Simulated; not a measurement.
# K4Pt4Si4, a composed functional: a self-consistent calculation at fixed positions

Program: an electronic-structure code (development build), plane waves with its own PAW datasets. The cell is a known structure type with other elements put in, at an estimated volume. It was generated, and needn't be a real material.

## Input

Lengths are in Å, energies in eV and positions fractional. Keys for the starting density, mixing and convergence are left out.

```yaml
crystal:
  lattice:
    - [7.396832, 0.0, 0.0]
    - [0.0, 4.504758, 0.0]
    - [0.0, 0.0, 7.807123]
  atoms:
    - { symbol: K, position: [0.998, 0.25, 0.671] }
    - { symbol: K, position: [0.502, 0.75, 0.171] }
    - { symbol: K, position: [0.498, 0.25, 0.829] }
    - { symbol: K, position: [0.002, 0.75, 0.329] }
    - { symbol: Pt, position: [0.205, 0.25, 0.143] }
    - { symbol: Pt, position: [0.295, 0.75, 0.643] }
    - { symbol: Pt, position: [0.705, 0.25, 0.357] }
    - { symbol: Pt, position: [0.795, 0.75, 0.857] }
    - { symbol: Si, position: [0.305, 0.25, 0.413] }
    - { symbol: Si, position: [0.195, 0.75, 0.913] }
    - { symbol: Si, position: [0.805, 0.25, 0.087] }
    - { symbol: Si, position: [0.695, 0.75, 0.587] }
kpoints:
  mp_grid: { grid: [3, 4, 3], shift: [0.5, 0.0, 0.0] }
magnetization:
  spin_polarized: false
scf:
  occupations: { method: fermi_dirac }
  lower_state_search: "off"
hamiltonian:
  pseudopotentials: { kind: paw }
  xc: { exchange: rpbe, correlation: pbe }
basis:
  ecutwfc: 420
```

## Result

- Free energy: -58869.8814 eV per cell, -4905.8234 eV per atom (its zero depends on the PAW datasets)
- Energy extrapolated to zero smearing: -58869.7401 eV per cell
- Valence electrons: 124
- k-points at the start of the run: 12
- Spin: not polarised

Electrons near each atom are the smooth valence density's integral over a sphere (radii in Å: K 1.40, Pt 1.40, Si 1.40). The spheres may overlap, only waves up to 11 Å⁻¹ are summed, and the values aren't ionic charges.

| Atom | Electrons |
|---|---|
| K 1 | 7.99 |
| K 2 | 7.99 |
| K 3 | 7.99 |
| K 4 | 7.99 |
| Pt 5 | 17.00 |
| Pt 6 | 17.00 |
| Pt 7 | 17.00 |
| Pt 8 | 17.00 |
| Si 9 | 3.29 |
| Si 10 | 3.29 |
| Si 11 | 3.29 |
| Si 12 | 3.29 |

Long-wave Fourier components of the smooth valence density, as its integral over the cell times exp(-iG·r), in electrons:

| h k l | d, Å | Re | Im |
|---|---|---|---|
| 1 0 1 | 5.370 | -0.07 | 0.00 |
| 1 0 -1 | 5.370 | -0.07 | 0.00 |
| 0 0 2 | 3.904 | -22.5 | 0.00 |
| 0 1 1 | 3.902 | -23.7 | 0.00 |
| 0 1 -1 | 3.902 | 23.7 | 0.00 |
| 2 0 0 | 3.698 | -24.8 | 0.00 |
| 1 0 2 | 3.452 | -40.7 | 0.00 |
| 1 0 -2 | 3.452 | 40.7 | 0.00 |
| 1 1 1 | 3.451 | -24.6 | 0.00 |
| 1 1 -1 | 3.451 | -24.6 | 0.00 |
| 1 -1 1 | 3.451 | 24.6 | 0.00 |
| 1 -1 -1 | 3.451 | 24.6 | 0.00 |
| 2 0 1 | 3.342 | -18.7 | 0.00 |
| 2 0 -1 | 3.342 | 18.7 | 0.00 |

This state isn't known to be the ground state.
